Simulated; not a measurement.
# Cu2La2Se2O2, PBE: a self-consistent calculation at fixed positions

Program: an electronic-structure code (development build), plane waves with its own PAW datasets. The cell is strained, with displaced atoms. It was generated, and needn't be a real material.

## Input

Lengths are in Å, energies in eV and positions fractional. Keys for the starting density, mixing and convergence are left out.

```yaml
crystal:
  lattice:
    - [3.992034, 0.073331, 0.067371]
    - [0.073331, 3.99779, 0.034004]
    - [0.145729, 0.073553, 8.871453]
  atoms:
    - { symbol: Cu, position: [0.25538, 0.722146, 0.500736], spin: 1, spin_axis: [0.19827, -0.0786, 0.97699] }
    - { symbol: Cu, position: [0.754541, 0.246851, 0.502079], spin: 1, spin_axis: [0.90797, 0.30538, -0.28695] }
    - { symbol: La, position: [0.255629, 0.248089, 0.135931] }
    - { symbol: La, position: [0.755409, 0.748786, 0.862815] }
    - { symbol: Se, position: [0.269641, 0.23275, 0.666292] }
    - { symbol: Se, position: [0.750556, 0.757292, 0.32837] }
    - { symbol: O, position: [0.262634, 0.726857, 0.003684] }
    - { symbol: O, position: [0.766551, 0.251181, 0.989166] }
kpoints:
  mp_grid: { grid: [5, 5, 2], shift: [0.0, 0.0, 0.5] }
magnetization:
  noncollinear: true
  spin_orbit: false
scf:
  occupations: { method: fermi_dirac, width: 0.0117 }
hamiltonian:
  pseudopotentials: { kind: paw }
  xc: pbe
basis:
  ecutwfc: 420
```

## Result

- Free energy: -37834.3593 eV per cell, -4729.2949 eV per atom (its zero depends on the PAW datasets)
- Energy extrapolated to zero smearing: -37834.3593 eV per cell
- Valence electrons: 104
- k-points at the start of the run: 25
- Spin: spinor wavefunctions, with every site's spin moment under 0.01 μB

Electrons near each atom are the smooth valence density's integral over a sphere (radii in Å: Cu 1.40, La 1.40, Se 1.40, O 0.95). The spheres may overlap, only waves up to 11 Å⁻¹ are summed, and the values aren't ionic charges.

| Atom | Electrons |
|---|---|
| Cu 1 | 18.56 |
| Cu 2 | 18.57 |
| La 3 | 8.36 |
| La 4 | 8.39 |
| Se 5 | 15.22 |
| Se 6 | 15.20 |
| O 7 | 5.75 |
| O 8 | 5.75 |

Long-wave Fourier components of the smooth valence density, as its integral over the cell times exp(-iG·r), in electrons:

| h k l | d, Å | Re | Im |
|---|---|---|---|
| 0 0 1 | 8.867 | -27.3 | 0.39 |
| 0 0 2 | 4.433 | 28.2 | -0.58 |
| 0 1 0 | 3.995 | -1.31 | -0.23 |
| 1 0 0 | 3.988 | -1.48 | 0.10 |
| 1 0 1 | 3.683 | 13.5 | -0.75 |
| 0 1 1 | 3.664 | 14.5 | 1.07 |
| 0 1 -1 | 3.621 | -13.0 | -0.08 |
| 1 0 -1 | 3.594 | -11.6 | 1.26 |
| 1 0 2 | 3.015 | -26.6 | 0.77 |
| 0 1 2 | 2.992 | -29.7 | -1.59 |
| 0 0 3 | 2.956 | -5.14 | 2.40 |
| 0 1 -2 | 2.945 | 21.6 | -0.29 |
| 1 0 -2 | 2.918 | 27.0 | -2.27 |
| 1 1 0 | 2.875 | 8.58 | 2.57 |

This state isn't known to be the ground state.
